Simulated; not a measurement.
# I4Tb6Al4, a composed functional: a self-consistent calculation at fixed positions

Program: an electronic-structure code (development build), plane waves with its own PAW datasets. The cell is a crystal's, with a point defect. It was generated, and needn't be a real material.

## Input

Lengths are in Å, energies in eV and positions fractional. Keys for the starting density, mixing and convergence are left out.

```yaml
crystal:
  lattice:
    - [0.001007, 4.131582, 0.003159]
    - [9.427263, -2.063492, -0.001242]
    - [-3.263215, 2.057292, -10.064624]
  atoms:
    - { symbol: I, position: [0.605193, 0.961888, 0.846294] }
    - { symbol: Tb, position: [0.408162, 0.997268, 0.167577] }
    - { symbol: Al, position: [0.093669, 0.643946, 0.468465] }
    - { symbol: Al, position: [0.886578, 0.406758, 0.566357] }
    - { symbol: Tb, position: [0.395538, 0.632379, 0.708509] }
    - { symbol: Tb, position: [0.596481, 0.41131, 0.319784] }
    - { symbol: Tb, position: [0.08485, 0.941668, 0.612497] }
    - { symbol: Tb, position: [0.913694, 0.066519, 0.411486] }
    - { symbol: I, position: [0.247479, 0.69174, 0.210583] }
    - { symbol: Tb, position: [0.767986, 0.306729, 0.802928] }
    - { symbol: I, position: [0.889407, 0.633891, 0.929219] }
    - { symbol: I, position: [0.197235, 0.375686, 0.078273] }
    - { symbol: Al, position: [0.67444, 0.755975, 0.416343] }
    - { symbol: Al, position: [0.307883, 0.269232, 0.612333] }
kpoints:
  mp_grid: { grid: [5, 2, 2], shift: [0.0, 0.0, 0.0] }
magnetization:
  spin_polarized: false
scf:
  occupations: { method: fermi_dirac }
  lower_state_search: standard
hamiltonian:
  pseudopotentials: { kind: paw }
  xc: { exchange: r2scan, correlation: pbesol }
basis:
  ecutwfc: 500
```

## Result

- Free energy: -92102.1912 eV per cell, -6578.7279 eV per atom (its zero depends on the PAW datasets)
- Energy extrapolated to zero smearing: -92101.7414 eV per cell
- Valence electrons: 194
- k-points at the start of the run: 12
- Spin: not polarised

Electrons near each atom are the smooth valence density's integral over a sphere (radii in Å: I 1.40, Tb 1.40, Al 1.40). The spheres may overlap, only waves up to 11 Å⁻¹ are summed, and the values aren't ionic charges.

| Atom | Electrons |
|---|---|
| I 1 | 15.23 |
| Tb 2 | 16.80 |
| Al 3 | 2.42 |
| Al 4 | 2.28 |
| Tb 5 | 16.84 |
| Tb 6 | 16.77 |
| Tb 7 | 16.93 |
| Tb 8 | 16.90 |
| I 9 | 15.24 |
| Tb 10 | 16.85 |
| I 11 | 15.24 |
| I 12 | 15.22 |
| Al 13 | 2.32 |
| Al 14 | 2.31 |

Long-wave Fourier components of the smooth valence density, as its integral over the cell times exp(-iG·r), in electrons:

| h k l | d, Å | Re | Im |
|---|---|---|---|
| 0 0 1 | 10.066 | 5.91 | 2.60 |
| 0 1 0 | 8.968 | 1.19 | 6.36 |
| 0 1 -1 | 8.040 | -10.2 | 1.21 |
| 0 1 1 | 5.858 | -25.6 | 3.37 |
| 0 1 -2 | 5.114 | -5.99 | 0.81 |
| 0 0 2 | 5.033 | -30.5 | 3.69 |
| 0 2 -1 | 4.666 | -12.8 | 14.5 |
| 0 2 0 | 4.484 | 27.2 | 5.21 |
| 0 2 -2 | 4.020 | -2.29 | -0.84 |
| 1 0 0 | 4.003 | -3.23 | -2.84 |
| 1 -1 1 | 4.000 | -36.2 | -1.54 |
| 0 1 2 | 3.905 | 22.2 | -10.6 |
| 1 -1 0 | 3.897 | -16.1 | 3.37 |
| 1 0 1 | 3.895 | -33.0 | 3.66 |

This state isn't known to be the ground state.
